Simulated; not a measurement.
# Mg3Gd3Pd3, BLYP: a self-consistent calculation at fixed positions

Program: an electronic-structure code (development build), plane waves with its own PAW datasets. The cell is a known structure type with other elements put in, at an estimated volume. It was generated, and needn't be a real material.

## Input

Lengths are in Å, energies in eV and positions fractional. Keys for the starting density, mixing and convergence are left out.

```yaml
crystal:
  lattice:
    - [7.41435935, 0.0, 0.0]
    - [-3.70717917, 6.42102569, 0.0]
    - [0.0, 0.0, 4.10924316]
  atoms:
    - { symbol: Mg, position: [0.7553, 0.0, 0.5] }
    - { symbol: Mg, position: [0.2447, 0.2447, 0.5] }
    - { symbol: Mg, position: [0.0, 0.7553, 0.5] }
    - { symbol: Gd, position: [0.41136, 0.0, 0.0] }
    - { symbol: Gd, position: [0.58864, 0.58864, 0.0] }
    - { symbol: Gd, position: [0.0, 0.41136, 0.0] }
    - { symbol: Pd, position: [0.0, 0.0, 0.0] }
    - { symbol: Pd, position: [0.3333, 0.6667, 0.5] }
    - { symbol: Pd, position: [0.6667, 0.3333, 0.5] }
kpoints:
  mp_grid: { grid: [3, 3, 5], shift: [0.0, 0.0, 0.0] }
magnetization:
  spin_polarized: false
scf:
  occupations: { method: cold, width: 0.0316 }
  lower_state_search: "off"
hamiltonian:
  pseudopotentials: { kind: paw }
  xc: blyp
basis:
  ecutwfc: 420
```

## Result

- Free energy: -54789.7439 eV per cell, -6087.7493 eV per atom (its zero depends on the PAW datasets)
- Energy extrapolated to zero smearing: -54789.7471 eV per cell
- Valence electrons: 138
- k-points at the start of the run: 12
- Spin: not polarised

Electrons near each atom are the smooth valence density's integral over a sphere (radii in Å: Mg 1.40, Gd 1.40, Pd 1.40). The spheres may overlap, only waves up to 11 Å⁻¹ are summed, and the values aren't ionic charges.

| Atom | Electrons |
|---|---|
| Mg 1 | 9.08 |
| Mg 2 | 9.08 |
| Mg 3 | 9.08 |
| Gd 4 | 15.90 |
| Gd 5 | 15.90 |
| Gd 6 | 15.90 |
| Pd 7 | 17.42 |
| Pd 8 | 17.38 |
| Pd 9 | 17.38 |

Long-wave Fourier components of the smooth valence density, as its integral over the cell times exp(-iG·r), in electrons:

| h k l | d, Å | Re | Im |
|---|---|---|---|
| 1 0 0 | 6.421 | -1.23 | 0.00 |
| 0 1 0 | 6.421 | -1.23 | 0.00 |
| 1 -1 0 | 6.421 | -1.25 | 0.00 |
| 0 0 1 | 4.109 | 0.88 | 0.00 |
| 1 1 0 | 3.707 | 17.7 | -9.05 |
| 1 -2 0 | 3.707 | 17.7 | -9.06 |
| 2 -1 0 | 3.707 | 17.7 | 9.06 |
| 1 0 1 | 3.461 | 9.67 | -0.01 |
| 1 0 -1 | 3.461 | 9.67 | -0.01 |
| 0 1 1 | 3.461 | 9.67 | -0.01 |
| 0 1 -1 | 3.461 | 9.67 | -0.01 |
| 1 -1 1 | 3.461 | 9.69 | 0.00 |
| 1 -1 -1 | 3.461 | 9.69 | 0.00 |
| 2 0 0 | 3.211 | 13.7 | 0.00 |

A later search on this cell and these settings reached a state 24 meV per atom lower, so the state above isn't the ground state.
